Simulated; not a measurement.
# NdSn3, a composed functional: a self-consistent calculation at fixed positions

Program: an electronic-structure code (development build), plane waves with its own PAW datasets. The cell is strained, with displaced atoms. It was generated, and needn't be a real material.

## Input

Lengths are in Å, energies in eV and positions fractional. Keys for the starting density, mixing and convergence are left out.

```yaml
crystal:
  lattice:
    - [4.689613, 0.0043, 0.002894]
    - [0.0043, 4.683854, 0.001031]
    - [0.002894, 0.001031, 4.679488]
  atoms:
    - { symbol: Nd, position: [0.988578, 0.039238, 0.01323] }
    - { symbol: Sn, position: [0.036196, 0.50506, 0.503774] }
    - { symbol: Sn, position: [0.506771, 0.023547, 0.52256] }
    - { symbol: Sn, position: [0.532363, 0.490246, 0.040661] }
kpoints:
  mp_grid: { grid: [4, 4, 4], shift: [0.0, 0.0, 0.0] }
magnetization:
  spin_polarized: false
scf:
  occupations: { method: fermi_dirac }
  lower_state_search: "off"
hamiltonian:
  pseudopotentials: { kind: paw }
  xc: { exchange: { b88: 0.12, rpw86: 0.88 }, correlation: lyp }
basis:
  ecutwfc: 420
```

## Result

- Free energy: -25578.5541 eV per cell, -6394.6385 eV per atom (its zero depends on the PAW datasets)
- Energy extrapolated to zero smearing: -25578.3582 eV per cell
- Valence electrons: 56
- k-points at the start of the run: 36
- Spin: not polarised

Electrons near each atom are the smooth valence density's integral over a sphere (radii in Å: Nd 1.40, Sn 1.40). The spheres may overlap, only waves up to 11 Å⁻¹ are summed, and the values aren't ionic charges.

| Atom | Electrons |
|---|---|
| Nd 1 | 11.64 |
| Sn 2 | 12.33 |
| Sn 3 | 12.33 |
| Sn 4 | 12.34 |

Long-wave Fourier components of the smooth valence density, as the integral over the cell of the density times exp(-iG·r), in electrons:

| h k l | d, Å | Re | Im |
|---|---|---|---|
| 1 0 0 | 4.690 | -1.07 | 0.94 |
| 0 1 0 | 4.684 | -1.40 | -4.36 |
| 0 0 1 | 4.679 | -1.27 | -1.77 |
| 1 1 0 | 3.317 | -1.30 | 1.41 |
| 1 0 1 | 3.314 | -0.52 | 4.45 |
| 0 1 1 | 3.311 | -1.46 | 1.34 |
| 1 -1 0 | 3.311 | -2.06 | 0.82 |
| 1 0 -1 | 3.310 | -1.51 | 3.37 |
| 0 1 -1 | 3.310 | -1.23 | -4.00 |
| 1 1 1 | 2.708 | 26.5 | -8.83 |
| 1 1 -1 | 2.705 | 27.6 | -1.77 |
| 1 -1 1 | 2.704 | 26.6 | -4.23 |
| 1 -1 -1 | 2.702 | 27.1 | 2.71 |
| 2 0 0 | 2.345 | 22.3 | -5.21 |

This state isn't known to be the ground state. Spin polarisation was switched off, and a magnetic state may lie much lower.
